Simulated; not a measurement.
# Sn4Ni4Sc4, PBE: a self-consistent calculation at fixed positions

Program: an electronic-structure code (development build), plane waves with its own PAW datasets. The cell matches entry 1522179 of the Crystallography Open Database, at 1.029 times its volume per atom.

## Input

Lengths are in Å, energies in eV and positions fractional. Keys for the starting density, mixing and convergence are left out.

```yaml
crystal:
  lattice:
    - [6.687694, 0.0, 0.0]
    - [0.0, 4.374004, 0.0]
    - [0.0, 0.0, 7.607315]
  atoms:
    - { symbol: Sn, position: [0.2161, 0.25, 0.592] }
    - { symbol: Sn, position: [0.2839, 0.75, 0.092] }
    - { symbol: Sn, position: [0.7161, 0.25, 0.908] }
    - { symbol: Sn, position: [0.7839, 0.75, 0.408] }
    - { symbol: Ni, position: [0.802, 0.25, 0.569] }
    - { symbol: Ni, position: [0.698, 0.75, 0.069] }
    - { symbol: Ni, position: [0.302, 0.25, 0.931] }
    - { symbol: Ni, position: [0.198, 0.75, 0.431] }
    - { symbol: Sc, position: [0.538, 0.25, 0.285] }
    - { symbol: Sc, position: [0.962, 0.75, 0.785] }
    - { symbol: Sc, position: [0.038, 0.25, 0.215] }
    - { symbol: Sc, position: [0.462, 0.75, 0.715] }
kpoints:
  mp_grid: { grid: [3, 4, 3], shift: [0.0, 0.0, 0.0] }
magnetization:
  spin_polarized: false
scf:
  occupations: { method: fermi_dirac }
  lower_state_search: "off"
hamiltonian:
  pseudopotentials: { kind: paw }
  xc: pbe
basis:
  ecutwfc: 420
```

## Result

- Free energy: -56006.0417 eV per cell, -4667.1701 eV per atom (its zero depends on the PAW datasets)
- Energy extrapolated to zero smearing: -56005.9319 eV per cell
- Valence electrons: 172
- k-points at the start of the run: 12
- Spin: not polarised

Electrons near each atom are the smooth valence density's integral over a sphere (radii in Å: Sn 1.40, Ni 1.38, Sc 1.40). The spheres may overlap, only waves up to 11 Å⁻¹ are summed, and the values aren't ionic charges.

| Atom | Electrons |
|---|---|
| Sn 1 | 12.53 |
| Sn 2 | 12.53 |
| Sn 3 | 12.53 |
| Sn 4 | 12.53 |
| Ni 5 | 17.72 |
| Ni 6 | 17.72 |
| Ni 7 | 17.72 |
| Ni 8 | 17.72 |
| Sc 9 | 9.50 |
| Sc 10 | 9.50 |
| Sc 11 | 9.50 |
| Sc 12 | 9.50 |

Long-wave Fourier components of the smooth valence density, as its integral over the cell times exp(-iG·r), in electrons:

| h k l | d, Å | Re | Im |
|---|---|---|---|
| 1 0 1 | 5.023 | -19.4 | 0.00 |
| 1 0 -1 | 5.023 | -19.4 | 0.00 |
| 0 0 2 | 3.804 | 27.5 | 0.00 |
| 0 1 1 | 3.792 | 17.3 | 0.00 |
| 0 1 -1 | 3.792 | -17.3 | 0.00 |
| 2 0 0 | 3.344 | -53.8 | 0.00 |
| 1 0 2 | 3.306 | 6.68 | 0.00 |
| 1 0 -2 | 3.306 | -6.68 | 0.00 |
| 1 1 1 | 3.299 | -21.5 | 0.00 |
| 1 1 -1 | 3.299 | -21.5 | 0.00 |
| 1 -1 1 | 3.299 | 21.5 | 0.00 |
| 1 -1 -1 | 3.299 | 21.5 | 0.00 |
| 2 0 1 | 3.061 | -18.2 | 0.00 |
| 2 0 -1 | 3.061 | 18.2 | 0.00 |

This state isn't known to be the ground state.
